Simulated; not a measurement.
# Hg8I4S4, r2SCAN: a self-consistent calculation at fixed positions

Program: an electronic-structure code (development build), plane waves with its own PAW datasets. The cell is a known structure type with other elements put in, then strained and with its atoms displaced. It was generated, and needn't be a real material.

## Input

Lengths are in Å, energies in eV and positions fractional. Keys for the starting density, mixing and convergence are left out.

```yaml
crystal:
  lattice:
    - [-0.085829, 7.106198, -0.050356]
    - [8.807173, -3.66131, -0.047887]
    - [1.397354, 0.030767, -6.650289]
  atoms:
    - { symbol: Hg, position: [0.758176, 0.843608, 0.78072] }
    - { symbol: Hg, position: [0.894421, 0.142188, 0.706044] }
    - { symbol: Hg, position: [0.21861, 0.130278, 0.221201] }
    - { symbol: Hg, position: [0.094071, 0.849191, 0.279354] }
    - { symbol: Hg, position: [0.353534, 0.482946, 0.796466] }
    - { symbol: Hg, position: [0.832019, 0.514273, 0.697712] }
    - { symbol: Hg, position: [0.656658, 0.504924, 0.223571] }
    - { symbol: Hg, position: [0.132146, 0.487398, 0.282352] }
    - { symbol: I, position: [0.440063, 0.229877, 0.667156] }
    - { symbol: I, position: [0.213343, 0.769419, 0.806687] }
    - { symbol: I, position: [0.563753, 0.771604, 0.318567] }
    - { symbol: I, position: [0.803186, 0.231204, 0.181498] }
    - { symbol: S, position: [0.66935, 0.611883, 0.849111] }
    - { symbol: S, position: [0.062107, 0.40005, 0.641008] }
    - { symbol: S, position: [0.33971, 0.40726, 0.135842] }
    - { symbol: S, position: [0.935027, 0.600279, 0.337172] }
kpoints:
  mp_grid: { grid: [3, 2, 3], shift: [0.0, 0.5, 0.0] }
magnetization:
  spin_polarized: false
scf:
  occupations: { method: fermi_dirac }
  lower_state_search: "off"
hamiltonian:
  pseudopotentials: { kind: paw }
  xc: r2scan
basis:
  ecutwfc: 500
```

## Result

- Free energy: -144350.9235 eV per cell, -9021.9327 eV per atom (its zero depends on the PAW datasets)
- Energy extrapolated to zero smearing: -144350.9235 eV per cell
- Valence electrons: 252
- k-points at the start of the run: 9
- Spin: not polarised

Electrons near each atom are the smooth valence density's integral over a sphere (radii in Å: Hg 1.40, I 1.40, S 1.32). The spheres may overlap, only waves up to 11 Å⁻¹ are summed, and the values aren't ionic charges.

| Atom | Electrons |
|---|---|
| Hg 1 | 19.02 |
| Hg 2 | 18.78 |
| Hg 3 | 18.74 |
| Hg 4 | 18.91 |
| Hg 5 | 19.15 |
| Hg 6 | 19.04 |
| Hg 7 | 19.19 |
| Hg 8 | 19.15 |
| I 9 | 15.13 |
| I 10 | 15.14 |
| I 11 | 15.14 |
| I 12 | 15.15 |
| S 13 | 6.63 |
| S 14 | 5.92 |
| S 15 | 6.05 |
| S 16 | 6.50 |

Long-wave Fourier components of the smooth valence density, as its integral over the cell times exp(-iG·r), in electrons:

| h k l | d, Å | Re | Im |
|---|---|---|---|
| 0 1 0 | 8.560 | -38.0 | 1.83 |
| 0 0 1 | 6.638 | -4.59 | -1.76 |
| 1 -1 0 | 6.625 | 19.6 | -2.39 |
| 1 0 0 | 6.500 | 18.0 | 4.49 |
| 0 1 1 | 5.891 | -1.56 | 1.19 |
| 1 0 1 | 4.880 | -26.9 | -11.5 |
| 1 -1 -1 | 4.861 | 25.2 | -0.15 |
| 0 1 -1 | 4.774 | 0.91 | 1.68 |
| 1 -1 1 | 4.535 | -7.66 | 7.51 |
| 1 -2 0 | 4.508 | 1.55 | 1.65 |
| 1 0 -1 | 4.439 | 12.2 | 4.30 |
| 1 1 0 | 4.392 | 8.33 | -4.79 |
| 0 2 0 | 4.280 | 0.88 | 0.44 |
| 1 -2 -1 | 4.042 | 10.2 | 0.73 |

This state isn't known to be the ground state.
